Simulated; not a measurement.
# Ti2Cd2, PBE: a self-consistent calculation at fixed positions

Program: an electronic-structure code (development build), plane waves with its own PAW datasets. The cell matches entry 1525204 of the Crystallography Open Database, at 1.028 times its volume per atom.

## Input

Lengths are in Å, energies in eV and positions fractional. Keys for the starting density, mixing and convergence are left out.

```yaml
crystal:
  lattice:
    - [2.931099, 0.0, 0.0]
    - [0.0, 2.931099, 0.0]
    - [0.0, 0.0, 9.037555]
  atoms:
    - { symbol: Ti, position: [0.0, 0.5, 0.608] }
    - { symbol: Ti, position: [0.5, 0.0, 0.392] }
    - { symbol: Cd, position: [0.0, 0.5, 0.13] }
    - { symbol: Cd, position: [0.5, 0.0, 0.87] }
kpoints:
  mp_grid: { grid: [6, 6, 2], shift: [0.0, 0.0, 0.0] }
magnetization:
  spin_polarized: false
scf:
  occupations: { method: fermi_dirac }
  lower_state_search: "off"
hamiltonian:
  pseudopotentials: { kind: paw }
  xc: pbe
basis:
  ecutwfc: 420
```

## Result

- Free energy: -21508.5214 eV per cell, -5377.1304 eV per atom (its zero depends on the PAW datasets)
- Energy extrapolated to zero smearing: -21508.4676 eV per cell
- Valence electrons: 64
- k-points at the start of the run: 20
- Spin: not polarised

Electrons near each atom are the smooth valence density's integral over a sphere (radii in Å: Ti 1.40, Cd 1.40). The spheres may overlap, only waves up to 11 Å⁻¹ are summed, and the values aren't ionic charges.

| Atom | Electrons |
|---|---|
| Ti 1 | 10.83 |
| Ti 2 | 10.83 |
| Cd 3 | 18.82 |
| Cd 4 | 18.82 |

Long-wave Fourier components of the smooth valence density, as its integral over the cell times exp(-iG·r), in electrons:

| h k l | d, Å | Re | Im |
|---|---|---|---|
| 0 0 1 | 9.038 | 8.49 | 0.00 |
| 0 0 2 | 4.519 | 2.02 | 0.00 |
| 0 0 3 | 3.013 | -14.4 | 0.00 |
| 0 1 1 | 2.788 | 0.00 | 10.1 |
| 0 1 -1 | 2.788 | 0.00 | -10.1 |
| 1 0 1 | 2.788 | 0.00 | -10.1 |
| 1 0 -1 | 2.788 | 0.00 | 10.1 |
| 0 1 2 | 2.459 | 0.00 | 34.7 |
| 0 1 -2 | 2.459 | 0.00 | -34.7 |
| 1 0 2 | 2.459 | 0.00 | -34.7 |
| 1 0 -2 | 2.459 | 0.00 | 34.7 |
| 0 0 4 | 2.259 | -31.0 | 0.00 |
| 0 1 3 | 2.101 | 0.00 | 3.26 |
| 0 1 -3 | 2.101 | 0.00 | -3.26 |

This state isn't known to be the ground state.
